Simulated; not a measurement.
# In4Tm4Au4, RPBE: a self-consistent calculation at fixed positions

Program: an electronic-structure code (development build), plane waves with its own PAW datasets. The cell is a known structure type with other elements put in, at an estimated volume. It was generated, and needn't be a real material.

## Input

Lengths are in Å, energies in eV and positions fractional. Keys for the starting density, mixing and convergence are left out.

```yaml
crystal:
  lattice:
    - [7.280314, 0.0, 0.0]
    - [0.0, 4.530718, 0.0]
    - [0.0, 0.0, 8.278374]
  atoms:
    - { symbol: In, position: [0.1618, 0.25, 0.06539] }
    - { symbol: In, position: [0.3382, 0.75, 0.56539] }
    - { symbol: In, position: [0.6618, 0.25, 0.43461] }
    - { symbol: In, position: [0.8382, 0.75, 0.93461] }
    - { symbol: Tm, position: [0.0209, 0.25, 0.6858] }
    - { symbol: Tm, position: [0.4791, 0.75, 0.1858] }
    - { symbol: Tm, position: [0.5209, 0.25, 0.8142] }
    - { symbol: Tm, position: [0.9791, 0.75, 0.3142] }
    - { symbol: Au, position: [0.27457, 0.25, 0.38338] }
    - { symbol: Au, position: [0.22543, 0.75, 0.88338] }
    - { symbol: Au, position: [0.77457, 0.25, 0.11662] }
    - { symbol: Au, position: [0.72543, 0.75, 0.61662] }
kpoints:
  mp_grid: { grid: [3, 4, 2], shift: [0.0, 0.5, 0.0] }
magnetization:
  spin_polarized: false
scf:
  occupations: { method: methfessel_paxton, width: 0.0168 }
  lower_state_search: "off"
hamiltonian:
  pseudopotentials: { kind: paw }
  xc: rpbe
basis:
  ecutwfc: 420
```

## Result

- Free energy: -126779.0013 eV per cell, -10564.9168 eV per atom (its zero depends on the PAW datasets)
- Energy extrapolated to zero smearing: -126779.0009 eV per cell
- Valence electrons: 220
- k-points at the start of the run: 8
- Spin: not polarised

Electrons near each atom are the smooth valence density's integral over a sphere (radii in Å: In 1.40, Tm 1.40, Au 1.40). The spheres may overlap, only waves up to 11 Å⁻¹ are summed, and the values aren't ionic charges.

| Atom | Electrons |
|---|---|
| In 1 | 11.58 |
| In 2 | 11.58 |
| In 3 | 11.58 |
| In 4 | 11.58 |
| Tm 5 | 20.83 |
| Tm 6 | 20.83 |
| Tm 7 | 20.83 |
| Tm 8 | 20.83 |
| Au 9 | 18.00 |
| Au 10 | 18.00 |
| Au 11 | 18.00 |
| Au 12 | 18.00 |

Long-wave Fourier components of the smooth valence density, as the integral over the cell of the density times exp(-iG·r), in electrons:

| h k l | d, Å | Re | Im |
|---|---|---|---|
| 1 0 1 | 5.467 | -2.93 | 0.00 |
| 1 0 -1 | 5.467 | -2.93 | 0.00 |
| 0 0 2 | 4.139 | -18.8 | 0.00 |
| 0 1 1 | 3.974 | 13.3 | 0.00 |
| 0 1 -1 | 3.974 | -13.3 | 0.00 |
| 2 0 0 | 3.640 | -0.27 | 0.00 |
| 1 0 2 | 3.598 | 24.7 | 0.00 |
| 1 0 -2 | 3.598 | -24.7 | 0.00 |
| 1 1 1 | 3.489 | 15.6 | 0.00 |
| 1 1 -1 | 3.489 | 15.6 | 0.00 |
| 1 -1 1 | 3.489 | -15.6 | 0.00 |
| 1 -1 -1 | 3.489 | -15.6 | 0.00 |
| 2 0 1 | 3.332 | 14.5 | 0.00 |
| 2 0 -1 | 3.332 | -14.5 | 0.00 |

This state isn't known to be the ground state. Spin polarisation was switched off, and a magnetic state may lie much lower.
